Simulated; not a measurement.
# Ag2Gd2, PBE: a self-consistent calculation at fixed positions

Program: an electronic-structure code (development build), plane waves with its own PAW datasets. The cell matches entry 1509359 of the Crystallography Open Database, at 0.977 times its volume per atom.

## Input

Lengths are in Å, energies in eV and positions fractional. Keys for the starting density, mixing and convergence are left out.

```yaml
crystal:
  lattice:
    - [7.24940379, 0.0, 0.0]
    - [0.0, 3.6247019, 0.0]
    - [0.0, 0.0, 3.6247019]
  atoms:
    - { symbol: Ag, position: [0.0, 0.0, 0.0] }
    - { symbol: Ag, position: [0.5, 0.0, 0.0] }
    - { symbol: Gd, position: [0.25, 0.5, 0.5] }
    - { symbol: Gd, position: [0.75, 0.5, 0.5] }
kpoints:
  mp_grid: { grid: [3, 5, 5], shift: [0.0, 0.5, 0.5] }
magnetization:
  spin_polarized: true
scf:
  occupations: { method: gaussian, width: 0.0251 }
hamiltonian:
  pseudopotentials: { kind: paw }
  xc: pbe
basis:
  ecutwfc: 420
```

## Result

- Free energy: -33846.7183 eV per cell, -8461.6796 eV per atom (its zero depends on the PAW datasets)
- Energy extrapolated to zero smearing: -33846.7173 eV per cell
- Valence electrons: 74
- k-points at the start of the run: 12
- Spin: collinear
- Total spin moment of the cell: about 14.4 μB

Electrons near each atom are the smooth valence density's integral over a sphere (radii in Å: Ag 1.40, Gd 1.40). The spheres may overlap, only waves up to 11 Å⁻¹ are summed, and the values aren't ionic charges. The spin moments are the program's own, from other spheres that don't overlap.

| Atom | Electrons | Spin moment, μB |
|---|---|---|
| Ag 1 | 18.14 | 0.03 |
| Ag 2 | 18.14 | 0.03 |
| Gd 3 | 15.71 | 7.01 |
| Gd 4 | 15.71 | 7.01 |

Long-wave Fourier components of the smooth valence density, as its integral over the cell times exp(-iG·r), in electrons:

| h k l | d, Å | Re | Im |
|---|---|---|---|
| 0 0 1 | 3.625 | 4.54 | 0.00 |
| 0 1 0 | 3.625 | 4.54 | 0.00 |
| 2 0 0 | 3.625 | 4.53 | 0.00 |
| 0 1 1 | 2.563 | 40.0 | 0.00 |
| 0 1 -1 | 2.563 | 40.0 | 0.00 |
| 2 0 1 | 2.563 | 40.0 | 0.00 |
| 2 0 -1 | 2.563 | 40.0 | 0.00 |
| 2 1 0 | 2.563 | 40.0 | 0.00 |
| 2 -1 0 | 2.563 | 40.0 | 0.00 |
| 2 1 1 | 2.093 | 3.42 | 0.00 |
| 2 1 -1 | 2.093 | 3.42 | 0.00 |
| 2 -1 1 | 2.093 | 3.42 | 0.00 |
| 2 -1 -1 | 2.093 | 3.42 | 0.00 |
| 0 0 2 | 1.812 | 25.3 | 0.00 |

This state isn't known to be the ground state.
